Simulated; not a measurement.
# B2Co3Y, PBE: a self-consistent calculation at fixed positions

Program: an electronic-structure code (development build), plane waves with its own PAW datasets. The cell is a crystal's, with a point defect. It was generated, and needn't be a real material.

## Input

Lengths are in Å, energies in eV and positions fractional. Keys for the starting density, mixing and convergence are left out.

```yaml
crystal:
  lattice:
    - [5.038039, -0.033171, 0.015186]
    - [-2.547747, 4.37946, -0.003721]
    - [0.009167, 0.002699, 3.033447]
  atoms:
    - { symbol: B, position: [0.322065, 0.672116, 0.013014] }
    - { symbol: Co, position: [0.677195, 0.334455, 0.010588] }
    - { symbol: "Y", position: [0.003675, 0.000363, 0.001731] }
    - { symbol: Co, position: [0.510395, 0.001067, 0.504727] }
    - { symbol: Co, position: [0.500195, 0.494541, 0.50153] }
    - { symbol: B, position: [0.991934, 0.501781, 0.497837] }
kpoints:
  mp_grid: { grid: [4, 4, 6], shift: [0.5, 0.0, 0.0] }
magnetization:
  spin_polarized: false
scf:
  occupations: { method: fermi_dirac }
  lower_state_search: "off"
hamiltonian:
  pseudopotentials: { kind: paw }
  xc: pbe
basis:
  ecutwfc: 420
```

## Result

- Free energy: -19538.0590 eV per cell, -3256.3432 eV per atom (its zero depends on the PAW datasets)
- Energy extrapolated to zero smearing: -19537.9576 eV per cell
- Valence electrons: 68
- k-points at the start of the run: 48
- Spin: not polarised

Electrons near each atom are the smooth valence density's integral over a sphere (radii in Å: B 1.15, Co 1.39, Y 1.40). The spheres may overlap, only waves up to 11 Å⁻¹ are summed, and the values aren't ionic charges.

| Atom | Electrons |
|---|---|
| B 1 | 2.82 |
| Co 2 | 18.07 |
| Y 3 | 9.03 |
| Co 4 | 17.59 |
| Co 5 | 17.45 |
| B 6 | 2.76 |

Long-wave Fourier components of the smooth valence density, as its integral over the cell times exp(-iG·r), in electrons:

| h k l | d, Å | Re | Im |
|---|---|---|---|
| 1 -1 0 | 4.388 | -3.82 | -10.5 |
| 0 1 0 | 4.363 | -2.95 | -11.4 |
| 1 0 0 | 4.338 | -27.0 | 12.2 |
| 0 0 1 | 3.033 | -7.30 | -0.55 |
| 1 -2 0 | 2.533 | -5.33 | 0.94 |
| 2 -1 0 | 2.519 | 15.3 | -2.61 |
| 1 1 0 | 2.505 | 15.4 | 0.17 |
| 1 -1 1 | 2.500 | -2.29 | -8.76 |
| 1 0 1 | 2.493 | 21.0 | 8.26 |
| 0 1 1 | 2.493 | -1.66 | -7.83 |
| 1 -1 -1 | 2.490 | -1.14 | -9.16 |
| 0 1 -1 | 2.488 | -0.52 | -9.07 |
| 1 0 -1 | 2.479 | 19.7 | 8.51 |
| 2 -2 0 | 2.194 | 20.2 | 6.92 |

This state isn't known to be the ground state.
